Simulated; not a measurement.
# Tb, PBE: a self-consistent calculation at fixed positions

Program: an electronic-structure code (development build), plane waves with its own PAW datasets. The cell is a known structure type with other elements put in, then strained and with its atoms displaced. It was generated, and needn't be a real material.

## Input

Lengths are in Å, energies in eV and positions fractional. Keys for the starting density, mixing and convergence are left out.

```yaml
crystal:
  lattice:
    - [0.006325, 2.456763, 2.445875]
    - [2.44915, -0.005431, 2.457631]
    - [2.448415, 2.467784, -0.004697]
  atoms:
    - { symbol: Tb, position: [0.934476, 0.099294, 0.979748] }
kpoints:
  mp_grid: { grid: [6, 6, 6], shift: [0.0, 0.0, 0.0] }
magnetization:
  spin_polarized: false
scf:
  occupations: { method: fermi_dirac }
  lower_state_search: "off"
hamiltonian:
  pseudopotentials: { kind: paw }
  xc: pbe
basis:
  ecutwfc: 420
```

## Result

- Free energy: -9938.7395 eV per cell, -9938.7395 eV per atom (its zero depends on the PAW datasets)
- Energy extrapolated to zero smearing: -9938.3603 eV per cell
- Valence electrons: 19
- k-points at the start of the run: 112
- Spin: not polarised

Electrons near each atom are the smooth valence density's integral over a sphere (radii in Å: Tb 1.40). The spheres may overlap, only waves up to 11 Å⁻¹ are summed, and the values aren't ionic charges.

| Atom | Electrons |
|---|---|
| Tb 1 | 16.94 |

Long-wave Fourier components of the smooth valence density, as its integral over the cell times exp(-iG·r), in electrons:

| h k l | d, Å | Re | Im |
|---|---|---|---|
| 0 1 0 | 2.841 | 9.03 | -6.50 |
| 0 0 1 | 2.840 | 11.0 | 1.41 |
| 1 1 1 | 2.833 | 11.1 | -0.94 |
| 1 0 0 | 2.823 | 10.1 | 4.43 |
| 1 0 1 | 2.465 | 8.46 | 5.06 |
| 1 1 0 | 2.454 | 9.59 | -2.07 |
| 0 1 1 | 2.446 | 8.60 | -4.66 |
| 0 1 -1 | 1.745 | 4.62 | -4.31 |
| 1 1 2 | 1.738 | 6.27 | 0.27 |
| 1 2 1 | 1.735 | 4.75 | -4.07 |
| 1 -1 0 | 1.734 | 3.19 | 5.38 |
| 2 1 1 | 1.733 | 5.91 | 2.01 |
| 1 0 -1 | 1.730 | 5.97 | 1.75 |
| 1 0 2 | 1.488 | 3.63 | 2.85 |

This state isn't known to be the ground state.
